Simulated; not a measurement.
# SeNa2, PBE: a self-consistent calculation at fixed positions

Program: an electronic-structure code (development build), plane waves with its own PAW datasets. The cell matches entry 1011378 of the Crystallography Open Database, at 0.998 times its volume per atom.

## Input

Lengths are in Å, energies in eV and positions fractional. Keys for the starting density, mixing and convergence are left out.

```yaml
crystal:
  lattice:
    - [0.0, 3.402366, 3.402366]
    - [3.402366, 0.0, 3.402366]
    - [3.402366, 3.402366, 0.0]
  atoms:
    - { symbol: Se, position: [0.0, 0.0, 0.0] }
    - { symbol: Na, position: [0.25, 0.25, 0.25] }
    - { symbol: Na, position: [0.75, 0.75, 0.75] }
kpoints:
  mp_grid: { grid: [5, 5, 5], shift: [0.0, 0.0, 0.0] }
magnetization:
  spin_polarized: false
scf:
  occupations: { method: fermi_dirac }
  lower_state_search: "off"
hamiltonian:
  pseudopotentials: { kind: paw }
  xc: pbe
basis:
  ecutwfc: 420
```

## Result

- Free energy: -8445.1269 eV per cell, -2815.0423 eV per atom (its zero depends on the PAW datasets)
- Energy extrapolated to zero smearing: -8445.1269 eV per cell
- Valence electrons: 34
- k-points at the start of the run: 10
- Spin: not polarised

Electrons near each atom are the smooth valence density's integral over a sphere (radii in Å: Se 1.40, Na 1.40). The spheres may overlap, only waves up to 11 Å⁻¹ are summed, and the values aren't ionic charges.

| Atom | Electrons |
|---|---|
| Se 1 | 15.07 |
| Na 2 | 8.26 |
| Na 3 | 8.26 |

Long-wave Fourier components of the smooth valence density, as its integral over the cell times exp(-iG·r), in electrons:

| h k l | d, Å | Re | Im |
|---|---|---|---|
| 0 0 1 | 3.929 | 12.8 | 0.00 |
| 0 1 0 | 3.929 | 12.8 | 0.00 |
| 1 0 0 | 3.929 | 12.8 | 0.00 |
| 1 1 1 | 3.929 | 12.8 | 0.00 |
| 0 1 1 | 3.402 | -2.12 | 0.00 |
| 1 0 1 | 3.402 | -2.12 | 0.00 |
| 1 1 0 | 3.402 | -2.12 | 0.00 |
| 0 1 -1 | 2.406 | 21.2 | 0.00 |
| 1 0 -1 | 2.406 | 21.2 | 0.00 |
| 1 1 2 | 2.406 | 21.2 | 0.00 |
| 1 2 1 | 2.406 | 21.2 | 0.00 |
| 1 -1 0 | 2.406 | 21.2 | 0.00 |
| 2 1 1 | 2.406 | 21.2 | 0.00 |
| 0 1 2 | 2.052 | 7.88 | 0.00 |

This state isn't known to be the ground state.
